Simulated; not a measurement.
# BiAlF4, PBE with spin-orbit coupling: a self-consistent calculation at fixed positions

Program: an electronic-structure code (development build), plane waves with its own PAW datasets. The cell is a known structure type with other elements put in, at an estimated volume. It was generated, and needn't be a real material.

## Input

Lengths are in Å, energies in eV and positions fractional. Keys for the starting density, mixing and convergence are left out.

```yaml
crystal:
  lattice:
    - [3.641814, 0.0, 0.0]
    - [0.0, 3.641814, 0.0]
    - [0.0, 0.0, 6.426137]
  atoms:
    - { symbol: Bi, position: [0.0, 0.0, 0.0] }
    - { symbol: Al, position: [0.5, 0.5, 0.5] }
    - { symbol: F, position: [0.5, 0.0, 0.5] }
    - { symbol: F, position: [0.0, 0.5, 0.5] }
    - { symbol: F, position: [0.5, 0.5, 0.215] }
    - { symbol: F, position: [0.5, 0.5, 0.785] }
kpoints:
  mp_grid: { grid: [5, 5, 3], shift: [0.5, 0.5, 0.0] }
magnetization:
  noncollinear: true
  spin_orbit: true
scf:
  occupations: { method: fermi_dirac }
hamiltonian:
  pseudopotentials: { kind: paw_fr }
  xc: pbe
basis:
  ecutwfc: 420
```

## Result

- Free energy: -16214.5338 eV per cell, -2702.4223 eV per atom (its zero depends on the PAW datasets)
- Energy extrapolated to zero smearing: -16214.5332 eV per cell
- Valence electrons: 46
- k-points at the start of the run: 12
- Spin: spinor wavefunctions, with every site's spin moment under 0.01 μB

Electrons near each atom are the smooth valence density's integral over a sphere (radii in Å: Bi 1.40, Al 1.40, F 0.96). The spheres may overlap, only waves up to 11 Å⁻¹ are summed, and the values aren't ionic charges.

| Atom | Electrons |
|---|---|
| Bi 1 | 12.65 |
| Al 2 | 4.36 |
| F 3 | 6.82 |
| F 4 | 6.82 |
| F 5 | 6.73 |
| F 6 | 6.73 |

Long-wave Fourier components of the smooth valence density, as its integral over the cell times exp(-iG·r), in electrons:

| h k l | d, Å | Re | Im |
|---|---|---|---|
| 0 0 1 | 6.426 | 0.32 | 0.00 |
| 0 1 0 | 3.642 | -3.32 | 0.00 |
| 1 0 0 | 3.642 | -3.32 | 0.00 |
| 0 0 2 | 3.213 | 10.0 | 0.00 |
| 0 1 1 | 3.168 | 6.36 | 0.00 |
| 0 1 -1 | 3.168 | 6.36 | 0.00 |
| 1 0 1 | 3.168 | 6.36 | 0.00 |
| 1 0 -1 | 3.168 | 6.36 | 0.00 |
| 1 1 0 | 2.575 | 6.73 | 0.00 |
| 1 -1 0 | 2.575 | 6.73 | 0.00 |
| 0 1 2 | 2.409 | 14.7 | 0.00 |
| 0 1 -2 | 2.409 | 14.7 | 0.00 |
| 1 0 2 | 2.409 | 14.7 | 0.00 |
| 1 0 -2 | 2.409 | 14.7 | 0.00 |

This state isn't known to be the ground state.
